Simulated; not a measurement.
# Ir2Sb2TmCo, PBE: a self-consistent calculation at fixed positions

Program: an electronic-structure code (development build), plane waves with its own PAW datasets. The cell is a crystal's, with a point defect. It was generated, and needn't be a real material.

## Input

Lengths are in Å, energies in eV and positions fractional. Keys for the starting density, mixing and convergence are left out.

```yaml
crystal:
  lattice:
    - [0.07106, 4.695602, 0.023064]
    - [4.475431, 0.07106, -0.044228]
    - [2.32701, 2.355293, -5.510607]
  atoms:
    - { symbol: Ir, position: [0.744687, 0.246719, 0.509342] }
    - { symbol: Ir, position: [0.265495, 0.755681, 0.49142] }
    - { symbol: Sb, position: [0.367874, 0.370979, 0.257548] }
    - { symbol: Sb, position: [0.616875, 0.639946, 0.747219] }
    - { symbol: Tm, position: [0.001263, 0.009631, 0.992555] }
    - { symbol: Co, position: [0.439155, 0.859619, 0.131792] }
kpoints:
  mp_grid: { grid: [4, 5, 4], shift: [0.5, 0.5, 0.5] }
magnetization:
  spin_polarized: false
scf:
  occupations: { method: fermi_dirac }
  lower_state_search: "off"
hamiltonian:
  pseudopotentials: { kind: paw }
  xc: pbe
basis:
  ecutwfc: 420
```

## Result

- Free energy: -54873.4606 eV per cell, -9145.5768 eV per atom (its zero depends on the PAW datasets)
- Energy extrapolated to zero smearing: -54873.2010 eV per cell
- Valence electrons: 104
- k-points at the start of the run: 40
- Spin: not polarised

Electrons near each atom are the smooth valence density's integral over a sphere (radii in Å: Ir 1.40, Sb 1.40, Tm 1.40, Co 1.39). The spheres may overlap, only waves up to 11 Å⁻¹ are summed, and the values aren't ionic charges.

| Atom | Electrons |
|---|---|
| Ir 1 | 15.97 |
| Ir 2 | 16.42 |
| Sb 3 | 13.85 |
| Sb 4 | 13.34 |
| Tm 5 | 20.99 |
| Co 6 | 18.31 |

Long-wave Fourier components of the smooth valence density, as its integral over the cell times exp(-iG·r), in electrons:

| h k l | d, Å | Re | Im |
|---|---|---|---|
| 0 0 1 | 5.499 | 0.95 | -10.4 |
| 1 0 0 | 4.333 | -12.6 | -6.28 |
| 1 0 1 | 4.301 | -9.65 | 6.47 |
| 0 1 1 | 4.173 | 17.6 | 1.38 |
| 0 1 0 | 4.115 | 13.6 | 10.5 |
| 1 1 1 | 3.290 | 1.89 | -5.12 |
| 1 -1 0 | 3.189 | 2.14 | 9.22 |
| 1 0 -1 | 2.904 | 25.9 | -11.8 |
| 1 0 2 | 2.875 | 25.5 | 13.4 |
| 0 1 2 | 2.864 | 34.8 | -8.91 |
| 1 1 2 | 2.832 | 22.5 | 4.25 |
| 1 1 0 | 2.814 | 29.1 | -13.5 |
| 0 1 -1 | 2.808 | 24.5 | 10.3 |
| 1 -1 -1 | 2.784 | 22.4 | -4.22 |

This state isn't known to be the ground state.
